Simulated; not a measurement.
# Tl4Sb4S8, PBE: a self-consistent calculation at fixed positions

Program: an electronic-structure code (development build), plane waves with its own PAW datasets. The cell is strained, with displaced atoms. It was generated, and needn't be a real material.

## Input

Lengths are in Å, energies in eV and positions fractional. Keys for the starting density, mixing and convergence are left out.

```yaml
crystal:
  lattice:
    - [5.869384, 0.016138, 0.178209]
    - [-1.362367, 6.179102, 0.273311]
    - [-1.33212, -2.241691, 11.069821]
  atoms:
    - { symbol: Tl, position: [0.591309, 0.320968, 0.672107] }
    - { symbol: Tl, position: [0.458535, 0.689333, 0.331311] }
    - { symbol: Tl, position: [0.119677, 0.275013, 0.917934] }
    - { symbol: Tl, position: [0.86109, 0.718068, 0.089906] }
    - { symbol: Sb, position: [0.600116, 0.231779, 0.154496] }
    - { symbol: Sb, position: [0.410752, 0.753382, 0.832126] }
    - { symbol: Sb, position: [0.063393, 0.213786, 0.408134] }
    - { symbol: Sb, position: [0.960162, 0.779554, 0.591557] }
    - { symbol: S, position: [0.422946, 0.844462, 0.096284] }
    - { symbol: S, position: [0.575886, 0.154444, 0.895451] }
    - { symbol: S, position: [0.035725, 0.223675, 0.194945] }
    - { symbol: S, position: [0.004262, 0.773337, 0.820783] }
    - { symbol: S, position: [0.631265, 0.240038, 0.385817] }
    - { symbol: S, position: [0.369481, 0.781737, 0.605435] }
    - { symbol: S, position: [0.990784, 0.799085, 0.365449] }
    - { symbol: S, position: [0.023631, 0.185599, 0.641822] }
kpoints:
  mp_grid: { grid: [3, 3, 2], shift: [0.5, 0.5, 0.5] }
magnetization:
  spin_polarized: false
scf:
  occupations: { method: fermi_dirac }
  lower_state_search: "off"
hamiltonian:
  pseudopotentials: { kind: paw }
  xc: pbe
basis:
  ecutwfc: 420
```

## Result

- Free energy: -78934.9380 eV per cell, -4933.4336 eV per atom (its zero depends on the PAW datasets)
- Energy extrapolated to zero smearing: -78934.9334 eV per cell
- Valence electrons: 160
- k-points at the start of the run: 9
- Spin: not polarised

Electrons near each atom are the smooth valence density's integral over a sphere (radii in Å: Tl 1.40, Sb 1.40, S 1.32). The spheres may overlap, only waves up to 11 Å⁻¹ are summed, and the values aren't ionic charges.

| Atom | Electrons |
|---|---|
| Tl 1 | 11.20 |
| Tl 2 | 11.19 |
| Tl 3 | 11.18 |
| Tl 4 | 11.18 |
| Sb 5 | 12.99 |
| Sb 6 | 13.03 |
| Sb 7 | 13.03 |
| Sb 8 | 13.09 |
| S 9 | 5.30 |
| S 10 | 5.28 |
| S 11 | 5.35 |
| S 12 | 5.35 |
| S 13 | 5.25 |
| S 14 | 5.34 |
| S 15 | 5.30 |
| S 16 | 5.30 |

Long-wave Fourier components of the smooth valence density, as its integral over the cell times exp(-iG·r), in electrons:

| h k l | d, Å | Re | Im |
|---|---|---|---|
| 0 0 1 | 11.205 | -2.11 | 0.18 |
| 0 1 0 | 6.123 | 6.19 | 0.46 |
| 0 1 -1 | 5.741 | 9.19 | -0.65 |
| 1 0 0 | 5.700 | 2.28 | 1.19 |
| 0 0 2 | 5.602 | -5.79 | -0.15 |
| 1 0 -1 | 5.341 | -22.5 | 0.68 |
| 0 1 1 | 5.068 | -10.2 | -2.01 |
| 1 0 1 | 4.854 | -3.55 | 1.92 |
| 1 -1 0 | 4.736 | 0.24 | -0.68 |
| 0 1 -2 | 4.475 | 1.09 | -0.15 |
| 1 -1 1 | 4.388 | -4.59 | -1.85 |
| 1 -1 -1 | 4.338 | -14.7 | 4.71 |
| 1 0 -2 | 4.254 | -3.46 | -0.99 |
| 0 1 2 | 3.859 | 6.39 | -1.10 |

This state isn't known to be the ground state.
